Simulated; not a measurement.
# Se4Na8, PBE: a self-consistent calculation at fixed positions

Program: an electronic-structure code (development build), plane waves with its own PAW datasets. The cell is strained, with displaced atoms. It was generated, and needn't be a real material.

## Input

Lengths are in Å, energies in eV and positions fractional. Keys for the starting density, mixing and convergence are left out.

```yaml
crystal:
  lattice:
    - [-3.469305, 3.839835, 6.857106]
    - [3.420047, -3.46977, 6.647445]
    - [3.200025, 3.410151, 0.080202]
  atoms:
    - { symbol: Se, position: [0.01571, 0.986251, 0.012731] }
    - { symbol: Se, position: [0.998055, 0.506162, 0.512468] }
    - { symbol: Se, position: [0.509323, 0.984212, 0.492094] }
    - { symbol: Se, position: [0.500738, 0.513868, 0.055003] }
    - { symbol: Na, position: [0.123008, 0.13516, 0.518429] }
    - { symbol: Na, position: [0.123033, 0.624947, 0.017189] }
    - { symbol: Na, position: [0.619287, 0.131927, 0.002102] }
    - { symbol: Na, position: [0.617646, 0.615765, 0.509553] }
    - { symbol: Na, position: [0.396119, 0.371117, 0.509273] }
    - { symbol: Na, position: [0.365883, 0.892324, 0.016395] }
    - { symbol: Na, position: [0.875927, 0.37562, 0.024558] }
    - { symbol: Na, position: [0.880063, 0.877353, 0.50532] }
kpoints:
  mp_grid: { grid: [3, 3, 4], shift: [0.5, 0.5, 0.5] }
magnetization:
  spin_polarized: false
scf:
  occupations: { method: fermi_dirac }
  lower_state_search: "off"
hamiltonian:
  pseudopotentials: { kind: paw }
  xc: pbe
basis:
  ecutwfc: 420
```

## Result

- Free energy: -33779.9935 eV per cell, -2814.9995 eV per atom (its zero depends on the PAW datasets)
- Energy extrapolated to zero smearing: -33779.9935 eV per cell
- Valence electrons: 136
- k-points at the start of the run: 18
- Spin: not polarised

Electrons near each atom are the smooth valence density's integral over a sphere (radii in Å: Se 1.40, Na 1.40). The spheres may overlap, only waves up to 11 Å⁻¹ are summed, and the values aren't ionic charges.

| Atom | Electrons |
|---|---|
| Se 1 | 15.05 |
| Se 2 | 15.05 |
| Se 3 | 15.05 |
| Se 4 | 15.07 |
| Na 5 | 8.28 |
| Na 6 | 8.30 |
| Na 7 | 8.27 |
| Na 8 | 8.34 |
| Na 9 | 8.31 |
| Na 10 | 8.30 |
| Na 11 | 8.28 |
| Na 12 | 8.29 |

Long-wave Fourier components of the smooth valence density, as its integral over the cell times exp(-iG·r), in electrons:

| h k l | d, Å | Re | Im |
|---|---|---|---|
| 1 0 0 | 8.207 | -0.53 | -0.42 |
| 0 1 0 | 7.889 | -0.23 | 2.91 |
| 1 1 0 | 6.745 | 1.09 | -1.77 |
| 1 -1 0 | 5.010 | -0.08 | -2.78 |
| 0 0 1 | 4.666 | -0.88 | -6.22 |
| 1 0 1 | 4.182 | 1.57 | 1.39 |
| 2 1 0 | 4.167 | -2.13 | -0.18 |
| 2 0 0 | 4.104 | 55.1 | -4.17 |
| 0 1 -1 | 4.067 | 0.40 | -2.12 |
| 1 2 0 | 4.041 | -1.83 | 0.88 |
| 0 1 1 | 3.966 | 2.65 | 2.90 |
| 0 2 0 | 3.945 | 51.4 | 1.48 |
| 1 0 -1 | 3.941 | 1.38 | -7.24 |
| 1 1 1 | 3.896 | 47.2 | -6.61 |

This state isn't known to be the ground state.
